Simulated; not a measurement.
# V2O2Cl2, r2SCAN with spin-orbit coupling: a self-consistent calculation at fixed positions

Program: an electronic-structure code (development build), plane waves with its own PAW datasets. The cell is a known structure type with other elements put in, then strained and with its atoms displaced. It was generated, and needn't be a real material.

## Input

Lengths are in Å, energies in eV and positions fractional. Keys for the starting density, mixing and convergence are left out.

```yaml
crystal:
  lattice:
    - [3.562502, -0.037075, 0.125033]
    - [-0.033196, 3.27326, 0.059777]
    - [0.279047, 0.149001, 7.883316]
  atoms:
    - { symbol: V, position: [0.231141, 0.274749, 0.106089], spin: 2, spin_axis: [0.01443, -0.04443, -0.99891] }
    - { symbol: V, position: [0.750754, 0.743349, 0.899684], spin: 2, spin_axis: [0.01443, -0.04443, -0.99891] }
    - { symbol: O, position: [0.239813, 0.738076, 0.958643] }
    - { symbol: O, position: [0.766232, 0.241902, 0.032839] }
    - { symbol: Cl, position: [0.281581, 0.749235, 0.326055] }
    - { symbol: Cl, position: [0.743994, 0.267365, 0.672354] }
kpoints:
  mp_grid: { grid: [5, 6, 3], shift: [0.5, 0.5, 0.0] }
magnetization:
  noncollinear: true
  spin_orbit: true
scf:
  occupations: { method: fermi_dirac }
hamiltonian:
  pseudopotentials: { kind: paw_fr }
  xc: r2scan
basis:
  ecutwfc: 500
```

## Result

- Free energy: -9142.7753 eV per cell, -1523.7959 eV per atom (its zero depends on the PAW datasets)
- Energy extrapolated to zero smearing: -9142.7490 eV per cell
- Valence electrons: 52
- k-points at the start of the run: 90
- Spin: spinor wavefunctions
- Total spin moment of the cell: about (0.1, -0.2, -4.0) μB

Electrons near each atom are the smooth valence density's integral over a sphere (radii in Å: V 1.40, O 0.95, Cl 1.28). The spheres may overlap, only waves up to 11 Å⁻¹ are summed, and the values aren't ionic charges. The spin moments are the program's own, under a smooth weight round each atom that overlaps its neighbours', so an atom can show some of a neighbour's spin and they needn't add up to the total.

| Atom | Electrons | Spin moment (x, y, z), μB |
|---|---|---|
| V 1 | 13.18 | 0.03, -0.08, -1.75 |
| V 2 | 13.30 | 0.02, -0.07, -1.65 |
| O 3 | 5.96 | 0.01, -0.02, -0.46 |
| O 4 | 5.96 | 0.01, -0.02, -0.46 |
| Cl 5 | 6.28 | 0.00, 0.00, -0.05 |
| Cl 6 | 6.26 | 0.00, 0.00, -0.03 |

Long-wave Fourier components of the smooth valence density, as its integral over the cell times exp(-iG·r), in electrons:

| h k l | d, Å | Re | Im |
|---|---|---|---|
| 0 0 1 | 7.864 | 24.2 | -0.07 |
| 0 0 2 | 3.932 | 8.95 | 0.22 |
| 1 0 0 | 3.555 | 0.92 | 0.10 |
| 1 0 1 | 3.329 | -13.5 | 0.12 |
| 0 1 0 | 3.271 | -2.30 | 0.10 |
| 1 0 -1 | 3.156 | 16.7 | 0.29 |
| 0 1 1 | 3.062 | -6.90 | 0.34 |
| 0 1 -1 | 2.980 | 4.47 | 0.06 |
| 1 0 2 | 2.736 | -4.97 | -0.51 |
| 0 0 3 | 2.622 | 6.43 | 0.88 |
| 0 1 2 | 2.563 | -22.3 | 1.09 |
| 1 0 -2 | 2.549 | 7.48 | 1.90 |
| 0 1 -2 | 2.469 | 20.8 | -0.52 |
| 1 -1 0 | 2.435 | 1.38 | 2.37 |

This state isn't known to be the ground state.
